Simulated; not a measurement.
# O2LiCr, PBE with spin-orbit coupling: a self-consistent calculation at fixed positions

Program: an electronic-structure code (development build), plane waves with its own PAW datasets. The cell is strained, with displaced atoms. It was generated, and needn't be a real material.

## Input

Lengths are in Å, energies in eV and positions fractional. Keys for the starting density, mixing and convergence are left out.

```yaml
crystal:
  lattice:
    - [2.912381, -0.009256, 0.007143]
    - [-1.464207, 2.620866, 0.055218]
    - [0.017188, -1.631591, 4.925346]
  atoms:
    - { symbol: O, position: [0.171693, 0.474995, 0.71125] }
    - { symbol: O, position: [0.707459, 0.469217, 0.288654] }
    - { symbol: Li, position: [0.008876, 0.052395, 0.043295] }
    - { symbol: Cr, position: [0.443517, 0.960695, 0.494638], spin: 3, spin_axis: [0.00331, -0.31446, 0.94927] }
kpoints:
  mp_grid: { grid: [7, 7, 4], shift: [0.0, 0.0, 0.5] }
magnetization:
  noncollinear: true
  spin_orbit: true
scf:
  occupations: { method: fermi_dirac }
hamiltonian:
  pseudopotentials: { kind: paw_fr }
  xc: pbe
basis:
  ecutwfc: 420
```

## Result

- Free energy: -4720.3434 eV per cell, -1180.0859 eV per atom (its zero depends on the PAW datasets)
- Energy extrapolated to zero smearing: -4720.3431 eV per cell
- Valence electrons: 29
- k-points at the start of the run: 196
- Spin: spinor wavefunctions
- Total spin moment of the cell: about (0.0, -0.9, 2.9) μB

Electrons near each atom are the smooth valence density's integral over a sphere (radii in Å: O 0.95, Li 1.40, Cr 1.40). The spheres may overlap, only waves up to 11 Å⁻¹ are summed, and the values aren't ionic charges. The spin moments are the program's own, under a smooth weight round each atom that overlaps its neighbours', so an atom can show some of a neighbour's spin and they needn't add up to the total.

| Atom | Electrons | Spin moment (x, y, z), μB |
|---|---|---|
| O 1 | 5.70 | 0.00, -0.11, 0.33 |
| O 2 | 5.77 | 0.00, -0.12, 0.38 |
| Li 3 | 3.10 | 0.00, -0.01, 0.02 |
| Cr 4 | 14.12 | 0.01, -0.82, 2.46 |

Long-wave Fourier components of the smooth valence density, as the integral over the cell of the density times exp(-iG·r), in electrons:

| h k l | d, Å | Re | Im |
|---|---|---|---|
| 0 0 1 | 4.961 | -12.1 | -1.01 |
| 0 1 -1 | 2.555 | -4.40 | -1.52 |
| 1 -1 0 | 2.522 | -7.58 | -0.65 |
| 1 0 0 | 2.512 | -5.20 | -2.62 |
| 0 1 0 | 2.502 | 1.80 | 0.07 |
| 0 0 2 | 2.480 | 2.67 | -0.33 |
| 1 -1 1 | 2.400 | 2.62 | -0.31 |
| 1 0 -1 | 2.382 | 2.19 | 0.09 |
| 1 0 1 | 2.122 | 13.7 | 4.46 |
| 1 -1 -1 | 2.122 | 14.8 | 2.63 |
| 0 1 -2 | 2.095 | 13.9 | 2.55 |
| 0 1 1 | 2.010 | -3.91 | -2.48 |
| 1 -1 2 | 1.920 | -1.64 | -0.82 |
| 1 0 -2 | 1.906 | -2.85 | -0.36 |

This state isn't known to be the ground state.
